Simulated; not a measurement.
# Zr2W4, PBEsol: a self-consistent calculation at fixed positions

Program: an electronic-structure code (development build), plane waves with its own PAW datasets. The cell matches entry 1540828 of the Crystallography Open Database, at 1.009 times its volume per atom.

## Input

Lengths are in Å, energies in eV and positions fractional. Keys for the starting density, mixing and convergence are left out.

```yaml
crystal:
  lattice:
    - [0.0, 3.81690312, 3.81690312]
    - [3.81690312, 0.0, 3.81690312]
    - [3.81690312, 3.81690312, 0.0]
  atoms:
    - { symbol: Zr, position: [0.0, 0.0, 0.0] }
    - { symbol: Zr, position: [0.25, 0.25, 0.25] }
    - { symbol: W, position: [0.625, 0.625, 0.625] }
    - { symbol: W, position: [0.125, 0.625, 0.625] }
    - { symbol: W, position: [0.625, 0.625, 0.125] }
    - { symbol: W, position: [0.625, 0.125, 0.625] }
kpoints:
  mp_grid: { grid: [4, 4, 4], shift: [0.0, 0.0, 0.0] }
magnetization:
  spin_polarized: false
scf:
  occupations: { method: fermi_dirac }
  lower_state_search: "off"
hamiltonian:
  pseudopotentials: { kind: paw }
  xc: pbesol
basis:
  ecutwfc: 420
```

## Result

- Free energy: -49284.4340 eV per cell, -8214.0723 eV per atom (its zero depends on the PAW datasets)
- Energy extrapolated to zero smearing: -49284.4066 eV per cell
- Valence electrons: 80
- k-points at the start of the run: 8
- Spin: not polarised

Electrons near each atom are the smooth valence density's integral over a sphere (radii in Å: Zr 1.40, W 1.40). The spheres may overlap, only waves up to 11 Å⁻¹ are summed, and the values aren't ionic charges.

| Atom | Electrons |
|---|---|
| Zr 1 | 9.98 |
| Zr 2 | 9.98 |
| W 3 | 12.65 |
| W 4 | 12.65 |
| W 5 | 12.65 |
| W 6 | 12.65 |

Long-wave Fourier components of the smooth valence density, as its integral over the cell times exp(-iG·r), in electrons:

| h k l | d, Å | Re | Im |
|---|---|---|---|
| 0 0 1 | 4.407 | -6.05 | 6.05 |
| 0 1 0 | 4.407 | -6.05 | 6.05 |
| 1 0 0 | 4.407 | -6.05 | 6.05 |
| 1 1 1 | 4.407 | -6.05 | -6.05 |
| 0 1 -1 | 2.699 | 10.3 | 0.00 |
| 1 0 -1 | 2.699 | 10.3 | 0.00 |
| 1 1 2 | 2.699 | 10.3 | 0.00 |
| 1 2 1 | 2.699 | 10.3 | 0.00 |
| 1 -1 0 | 2.699 | 10.3 | 0.00 |
| 2 1 1 | 2.699 | 10.3 | 0.00 |
| 0 1 2 | 2.302 | 11.1 | 11.1 |
| 0 2 1 | 2.302 | 11.1 | 11.1 |
| 1 0 2 | 2.302 | 11.1 | 11.1 |
| 1 1 -1 | 2.302 | 11.1 | -11.1 |

This state isn't known to be the ground state.
